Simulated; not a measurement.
# Pd4Sb4Se4In, r2SCAN: a self-consistent calculation at fixed positions

Program: an electronic-structure code (development build), plane waves with its own PAW datasets. The cell is a crystal's, with a point defect. It was generated, and needn't be a real material.

## Input

Lengths are in Å, energies in eV and positions fractional. Keys for the starting density, mixing and convergence are left out.

```yaml
crystal:
  lattice:
    - [6.288345, -0.196788, -0.192297]
    - [-0.196788, 6.467227, 0.229934]
    - [-0.192297, 0.229934, 6.706952]
  atoms:
    - { symbol: Pd, position: [0.996395, 0.979635, 0.972057] }
    - { symbol: Pd, position: [0.505457, 0.018781, 0.514842] }
    - { symbol: Pd, position: [0.51156, 0.491786, 0.989527] }
    - { symbol: Pd, position: [0.044477, 0.500419, 0.535263] }
    - { symbol: Sb, position: [0.615513, 0.660904, 0.640418] }
    - { symbol: Sb, position: [0.873354, 0.394576, 0.090647] }
    - { symbol: Sb, position: [0.110137, 0.858101, 0.380052] }
    - { symbol: Sb, position: [0.326548, 0.144649, 0.869137] }
    - { symbol: Se, position: [0.360689, 0.403517, 0.368944] }
    - { symbol: Se, position: [0.109683, 0.56889, 0.888722] }
    - { symbol: Se, position: [0.84841, 0.095759, 0.650122] }
    - { symbol: Se, position: [0.613919, 0.846772, 0.120087] }
    - { symbol: In, position: [0.156733, 0.571333, 0.189161] }
kpoints:
  mp_grid: { grid: [3, 3, 3], shift: [0.0, 0.0, 0.0] }
magnetization:
  spin_polarized: false
scf:
  occupations: { method: cold, width: 0.0488 }
  lower_state_search: "off"
hamiltonian:
  pseudopotentials: { kind: paw }
  xc: r2scan
total_charge: 1
basis:
  ecutwfc: 500
```

## Result

- Free energy: -81465.4547 eV per cell, -6266.5734 eV per atom (its zero depends on the PAW datasets)
- Energy extrapolated to zero smearing: -81465.4537 eV per cell
- Valence electrons: 208
- k-points at the start of the run: 14
- Spin: not polarised

Electrons near each atom are the smooth valence density's integral over a sphere (radii in Å: Pd 1.40, Sb 1.40, Se 1.40, In 1.40). The spheres may overlap, only waves up to 11 Å⁻¹ are summed, and the values aren't ionic charges.

| Atom | Electrons |
|---|---|
| Pd 1 | 17.44 |
| Pd 2 | 17.37 |
| Pd 3 | 17.60 |
| Pd 4 | 17.54 |
| Sb 5 | 12.94 |
| Sb 6 | 13.71 |
| Sb 7 | 13.27 |
| Sb 8 | 13.06 |
| Se 9 | 15.64 |
| Se 10 | 15.97 |
| Se 11 | 15.12 |
| Se 12 | 14.90 |
| In 13 | 13.40 |

Long-wave Fourier components of the smooth valence density, as its integral over the cell times exp(-iG·r), in electrons:

| h k l | d, Å | Re | Im |
|---|---|---|---|
| 0 0 1 | 6.686 | 9.75 | 2.63 |
| 0 1 0 | 6.447 | -16.1 | 8.62 |
| 1 0 0 | 6.272 | 8.31 | -12.5 |
| 0 1 1 | 4.805 | -0.98 | 13.7 |
| 1 0 -1 | 4.708 | 17.7 | -0.29 |
| 1 -1 0 | 4.634 | -2.33 | 17.6 |
| 0 1 -1 | 4.493 | -20.3 | -11.0 |
| 1 0 1 | 4.452 | -4.13 | 6.06 |
| 1 1 0 | 4.369 | -8.79 | 21.6 |
| 1 -1 -1 | 3.979 | 22.5 | -9.85 |
| 1 1 1 | 3.668 | 25.5 | -11.5 |
| 1 -1 1 | 3.658 | 20.8 | 1.59 |
| 1 1 -1 | 3.647 | 9.18 | -8.68 |
| 0 0 2 | 3.343 | 42.5 | -5.97 |

This state isn't known to be the ground state.
